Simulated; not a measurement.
# In5YbRh, PBE: a self-consistent calculation at fixed positions

Program: an electronic-structure code (development build), plane waves with its own PAW datasets. The cell is a slab in vacuum. It was generated, and needn't be a real material.

## Input

Lengths are in Å, energies in eV and positions fractional. Keys for the starting density, mixing and convergence are left out.

```yaml
crystal:
  lattice:
    - [4.739333, 0.0, 0.0]
    - [-0.285017, -7.751314, 0.0]
    - [0.0, 0.0, 19.56460202]
  atoms:
    - { symbol: In, position: [0.528717, 0.009125, 0.54948614] }
    - { symbol: Yb, position: [0.003335, 0.012174, 0.43445811] }
    - { symbol: Rh, position: [0.0539, 0.50371, 0.44932455] }
    - { symbol: In, position: [0.519387, 0.321659, 0.44017616] }
    - { symbol: In, position: [0.029319, 0.309184, 0.55611347] }
    - { symbol: In, position: [0.532652, 0.714327, 0.43706688] }
    - { symbol: In, position: [0.032998, 0.698321, 0.56554189] }
kpoints:
  mp_grid: { grid: [4, 3, 1], shift: [0.0, 0.0, 0.0] }
magnetization:
  spin_polarized: false
scf:
  occupations: { method: gaussian, width: 0.0354 }
  lower_state_search: "off"
hamiltonian:
  pseudopotentials: { kind: paw }
  xc: pbe
efield:
  axis: 3
  dipole_correction: true
  amplitude: 0.141
basis:
  ecutwfc: 420
```

## Result

- Free energy: -48185.8991 eV per cell, -6883.6999 eV per atom (its zero depends on the PAW datasets)
- Energy extrapolated to zero smearing: -48185.8954 eV per cell
- Valence electrons: 106
- k-points at the start of the run: 7
- Spin: not polarised

Electrons near each atom are the smooth valence density's integral over a sphere (radii in Å: In 1.40, Yb 1.40, Rh 1.40). The spheres may overlap, only waves up to 11 Å⁻¹ are summed, and the values aren't ionic charges.

| Atom | Electrons |
|---|---|
| In 1 | 11.37 |
| Yb 2 | 21.98 |
| Rh 3 | 16.21 |
| In 4 | 11.47 |
| In 5 | 11.44 |
| In 6 | 11.44 |
| In 7 | 11.36 |

Long-wave Fourier components of the smooth valence density, as its integral over the cell times exp(-iG·r), in electrons:

| h k l | d, Å | Re | Im |
|---|---|---|---|
| 0 0 1 | 19.565 | -97.3 | -10.9 |
| 0 0 2 | 9.782 | 73.7 | 19.5 |
| 0 1 0 | 7.751 | 2.24 | -0.93 |
| 0 1 1 | 7.206 | -2.32 | 0.85 |
| 0 1 -1 | 7.206 | -1.34 | 1.49 |
| 0 0 3 | 6.521 | -41.3 | -24.2 |
| 0 1 2 | 6.075 | 1.43 | -1.58 |
| 0 1 -2 | 6.075 | -0.07 | -1.97 |
| 0 1 3 | 4.990 | 0.34 | 3.07 |
| 0 1 -3 | 4.990 | 1.64 | 1.76 |
| 0 0 4 | 4.891 | 7.55 | 24.3 |
| 1 0 0 | 4.736 | 23.1 | -3.91 |
| 1 0 1 | 4.603 | -20.6 | 3.42 |
| 1 0 -1 | 4.603 | -21.7 | 3.86 |

This state isn't known to be the ground state.
